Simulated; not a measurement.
# O4Dy2Na2, PBE: a self-consistent calculation at fixed positions

Program: an electronic-structure code (development build), plane waves with its own PAW datasets. The cell is a known structure type with other elements put in, then strained and with its atoms displaced. It was generated, and needn't be a real material.

## Input

Lengths are in Å, energies in eV and positions fractional. Keys for the starting density, mixing and convergence are left out.

```yaml
crystal:
  lattice:
    - [0.078231, 4.708113, -0.062536]
    - [4.649586, 0.078231, 0.004886]
    - [2.358395, 2.463743, -5.31842]
  atoms:
    - { symbol: O, position: [0.230451, 0.197589, 0.553239] }
    - { symbol: O, position: [0.941784, 0.469869, 0.057321] }
    - { symbol: O, position: [0.50202, 0.043943, 0.934713] }
    - { symbol: O, position: [0.76946, 0.752293, 0.464658] }
    - { symbol: Dy, position: [0.013722, 0.00791, 0.976175] }
    - { symbol: Dy, position: [0.727588, 0.273667, 0.502583] }
    - { symbol: Na, position: [0.506738, 0.513243, 0.005867] }
    - { symbol: Na, position: [0.250872, 0.767449, 0.489378] }
kpoints:
  mp_grid: { grid: [4, 4, 4], shift: [0.0, 0.5, 0.5] }
magnetization:
  spin_polarized: false
scf:
  occupations: { method: fermi_dirac }
  lower_state_search: "off"
hamiltonian:
  pseudopotentials: { kind: paw }
  xc: pbe
basis:
  ecutwfc: 420
```

## Result

- Free energy: -26456.0645 eV per cell, -3307.0081 eV per atom (its zero depends on the PAW datasets)
- Energy extrapolated to zero smearing: -26455.3395 eV per cell
- Valence electrons: 82
- k-points at the start of the run: 32
- Spin: not polarised

Electrons near each atom are the smooth valence density's integral over a sphere (radii in Å: O 0.95, Dy 1.40, Na 1.40). The spheres may overlap, only waves up to 11 Å⁻¹ are summed, and the values aren't ionic charges.

| Atom | Electrons |
|---|---|
| O 1 | 5.66 |
| O 2 | 5.63 |
| O 3 | 5.65 |
| O 4 | 5.63 |
| Dy 5 | 17.97 |
| Dy 6 | 18.02 |
| Na 7 | 8.48 |
| Na 8 | 8.49 |

Long-wave Fourier components of the smooth valence density, as its integral over the cell times exp(-iG·r), in electrons:

| h k l | d, Å | Re | Im |
|---|---|---|---|
| 0 0 1 | 5.288 | -0.56 | 2.82 |
| 1 0 1 | 4.342 | 11.5 | -8.45 |
| 0 1 0 | 4.259 | 8.12 | -10.1 |
| 1 0 0 | 4.257 | 6.57 | 8.71 |
| 0 1 1 | 4.251 | 11.2 | 11.8 |
| 1 1 1 | 3.363 | 0.01 | -0.82 |
| 1 -1 0 | 3.252 | 0.70 | -8.37 |
| 1 1 2 | 2.860 | 20.5 | -1.58 |
| 1 0 2 | 2.858 | 2.33 | 4.64 |
| 1 1 0 | 2.816 | 20.8 | -5.67 |
| 0 1 -1 | 2.812 | 1.71 | -2.42 |
| 0 1 2 | 2.805 | -0.40 | 2.97 |
| 1 -1 1 | 2.796 | 20.7 | 5.56 |
| 1 0 -1 | 2.786 | 3.40 | -3.62 |

This state isn't known to be the ground state.
